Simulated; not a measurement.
# RbGdS2, PBE: a self-consistent calculation at fixed positions

Program: an electronic-structure code (development build), plane waves with its own PAW datasets. The cell is strained, with displaced atoms. It was generated, and needn't be a real material.

## Input

Lengths are in Å, energies in eV and positions fractional. Keys for the starting density, mixing and convergence are left out.

```yaml
crystal:
  lattice:
    - [4.077416, -0.002281, 0.001008]
    - [-2.040684, 3.530452, 0.000891]
    - [-2.037491, 1.180579, 7.59587]
  atoms:
    - { symbol: Rb, position: [0.920027, 0.893564, 0.986612] }
    - { symbol: Gd, position: [0.361373, 0.448731, 0.470098] }
    - { symbol: S, position: [0.293948, 0.65121, 0.718154] }
    - { symbol: S, position: [0.681683, 0.175173, 0.30724] }
kpoints:
  mp_grid: { grid: [5, 5, 3], shift: [0.5, 0.5, 0.5] }
magnetization:
  spin_polarized: false
scf:
  occupations: { method: fermi_dirac }
  lower_state_search: "off"
hamiltonian:
  pseudopotentials: { kind: paw }
  xc: pbe
basis:
  ecutwfc: 420
```

## Result

- Free energy: -14402.5271 eV per cell, -3600.6318 eV per atom (its zero depends on the PAW datasets)
- Energy extrapolated to zero smearing: -14402.1023 eV per cell
- Valence electrons: 39
- k-points at the start of the run: 38
- Spin: not polarised

Electrons near each atom are the smooth valence density's integral over a sphere (radii in Å: Rb 1.40, Gd 1.40, S 1.32). The spheres may overlap, only waves up to 11 Å⁻¹ are summed, and the values aren't ionic charges.

| Atom | Electrons |
|---|---|
| Rb 1 | 7.52 |
| Gd 2 | 15.95 |
| S 3 | 5.37 |
| S 4 | 5.45 |

Long-wave Fourier components of the smooth valence density, as its integral over the cell times exp(-iG·r), in electrons:

| h k l | d, Å | Re | Im |
|---|---|---|---|
| 0 0 1 | 7.596 | -11.2 | -2.08 |
| 0 0 2 | 3.798 | 10.6 | 6.47 |
| 1 -1 -1 | 3.491 | -2.05 | -7.14 |
| 1 0 0 | 3.488 | -5.54 | -6.80 |
| 0 1 0 | 3.487 | -7.71 | -0.92 |
| 1 -1 0 | 3.374 | 9.32 | 7.92 |
| 0 1 1 | 3.372 | 8.15 | 6.15 |
| 1 0 -1 | 3.370 | 8.16 | 8.42 |
| 1 -1 -2 | 3.002 | 17.1 | -0.42 |
| 1 0 1 | 3.001 | 14.1 | 11.4 |
| 0 1 -1 | 2.999 | 18.2 | 6.85 |
| 1 -1 1 | 2.792 | -4.12 | -6.69 |
| 0 1 2 | 2.792 | -2.42 | -2.46 |
| 1 0 -2 | 2.789 | -1.53 | -2.62 |

This state isn't known to be the ground state.
